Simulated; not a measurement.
# H4S2, r2SCAN: a self-consistent calculation at fixed positions

Program: an electronic-structure code (development build), plane waves with its own PAW datasets. The cell is a known structure type with other elements put in, at an estimated volume, with no exact symmetry. It was generated, and needn't be a real material.

## Input

Lengths are in Å, energies in eV and positions fractional. Keys for the starting density, mixing and convergence are left out.

```yaml
crystal:
  lattice:
    - [-2.97499246, 6.11380406, 3.0560485]
    - [2.77780126, -0.03606476, 2.93098681]
    - [2.81632399, 3.01486153, -0.07458748]
  atoms:
    - { symbol: H, position: [0.131847, 0.442779, 0.261903] }
    - { symbol: H, position: [0.643633, 0.895024, 0.276412] }
    - { symbol: H, position: [0.351249, 0.155673, 0.820977] }
    - { symbol: H, position: [0.869815, 0.666109, 0.76703] }
    - { symbol: S, position: [0.964144, 0.993322, 0.031224] }
    - { symbol: S, position: [0.504834, 0.505719, 0.98146] }
kpoints:
  mp_grid: { grid: [3, 5, 5], shift: [0.5, 0.5, 0.5] }
magnetization:
  spin_polarized: false
scf:
  occupations: { method: fermi_dirac }
  lower_state_search: "off"
hamiltonian:
  pseudopotentials: { kind: paw }
  xc: r2scan
basis:
  ecutwfc: 500
```

## Result

- Free energy: -1865.6860 eV per cell, -310.9477 eV per atom (its zero depends on the PAW datasets)
- Energy extrapolated to zero smearing: -1865.6755 eV per cell
- Valence electrons: 16
- k-points at the start of the run: 38
- Spin: not polarised

Electrons near each atom are the smooth valence density's integral over a sphere (radii in Å: H 0.66, S 1.32). The spheres may overlap, only waves up to 11 Å⁻¹ are summed, and the values aren't ionic charges.

| Atom | Electrons |
|---|---|
| H 1 | 0.36 |
| H 2 | 0.37 |
| H 3 | 0.37 |
| H 4 | 0.37 |
| S 5 | 4.80 |
| S 6 | 4.79 |

Long-wave Fourier components of the smooth valence density, as the integral over the cell of the density times exp(-iG·r), in electrons:

| h k l | d, Å | Re | Im |
|---|---|---|---|
| 1 0 0 | 6.983 | -0.03 | 1.27 |
| 1 0 1 | 3.642 | -0.04 | -0.38 |
| 0 1 0 | 3.565 | -0.07 | 0.45 |
| 2 0 0 | 3.491 | 5.57 | 1.21 |
| 0 0 1 | 3.453 | 6.22 | -0.28 |
| 0 1 1 | 3.404 | 0.12 | -0.84 |
| 1 -1 0 | 3.390 | 6.06 | 0.56 |
| 1 1 1 | 3.335 | 5.94 | 0.39 |
| 2 0 1 | 3.044 | 3.04 | 1.29 |
| 1 1 0 | 2.997 | 2.95 | 1.10 |
| 1 -1 -1 | 2.844 | 2.67 | -0.30 |
| 1 0 -1 | 2.738 | -0.23 | 0.94 |
| 2 1 1 | 2.726 | -0.09 | 0.58 |
| 2 -1 0 | 2.708 | -0.33 | 0.92 |

This state isn't known to be the ground state.
